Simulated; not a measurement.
# Hg2F6, r2SCAN: a self-consistent calculation at fixed positions

Program: an electronic-structure code (development build), plane waves with its own PAW datasets. The cell is a known structure type with other elements put in, at an estimated volume. It was generated, and needn't be a real material.

## Input

Lengths are in Å, energies in eV and positions fractional. Keys for the starting density, mixing and convergence are left out.

```yaml
crystal:
  lattice:
    - [2.409416, 3.631161, 0.0]
    - [2.409416, -3.631161, 0.0]
    - [0.0, 0.0, -7.067622]
  atoms:
    - { symbol: Hg, position: [0.2138, 0.7862, 0.75] }
    - { symbol: Hg, position: [0.7862, 0.2138, 0.25] }
    - { symbol: F, position: [0.6004, 0.7056, 0.75] }
    - { symbol: F, position: [0.7056, 0.6004, 0.25] }
    - { symbol: F, position: [0.0338, 0.4458, 0.9315] }
    - { symbol: F, position: [0.0338, 0.4458, 0.5685] }
    - { symbol: F, position: [0.4458, 0.0338, 0.0685] }
    - { symbol: F, position: [0.4458, 0.0338, 0.4315] }
kpoints:
  mp_grid: { grid: [5, 5, 3], shift: [0.5, 0.5, 0.5] }
magnetization:
  spin_polarized: false
scf:
  occupations: { method: fermi_dirac }
  lower_state_search: "off"
hamiltonian:
  pseudopotentials: { kind: paw }
  xc: r2scan
basis:
  ecutwfc: 500
```

## Result

- Free energy: -32501.2822 eV per cell, -4062.6603 eV per atom (its zero depends on the PAW datasets)
- Energy extrapolated to zero smearing: -32501.2235 eV per cell
- Valence electrons: 82
- k-points at the start of the run: 18
- Spin: not polarised

Electrons near each atom are the smooth valence density's integral over a sphere (radii in Å: Hg 1.40, F 0.96). The spheres may overlap, only waves up to 11 Å⁻¹ are summed, and the values aren't ionic charges.

| Atom | Electrons |
|---|---|
| Hg 1 | 19.08 |
| Hg 2 | 19.08 |
| F 3 | 6.75 |
| F 4 | 6.75 |
| F 5 | 6.73 |
| F 6 | 6.73 |
| F 7 | 6.73 |
| F 8 | 6.73 |

Long-wave Fourier components of the smooth valence density, as its integral over the cell times exp(-iG·r), in electrons:

| h k l | d, Å | Re | Im |
|---|---|---|---|
| 0 1 0 | 4.015 | 0.41 | 2.86 |
| 1 0 0 | 4.015 | 0.41 | 2.86 |
| 1 -1 0 | 3.631 | -36.1 | 0.00 |
| 0 0 2 | 3.534 | -23.9 | 0.00 |
| 0 1 1 | 3.491 | -28.3 | -6.25 |
| 0 1 -1 | 3.491 | 28.3 | 6.25 |
| 1 0 1 | 3.491 | 28.3 | 6.25 |
| 1 0 -1 | 3.491 | -28.3 | -6.25 |
| 1 -1 1 | 3.230 | -0.46 | 0.00 |
| 1 -1 -1 | 3.230 | 0.46 | 0.00 |
| 0 1 2 | 2.653 | 0.60 | -11.5 |
| 0 1 -2 | 2.653 | 0.60 | -11.5 |
| 1 0 2 | 2.653 | 0.60 | -11.5 |
| 1 0 -2 | 2.653 | 0.60 | -11.5 |

This state isn't known to be the ground state.
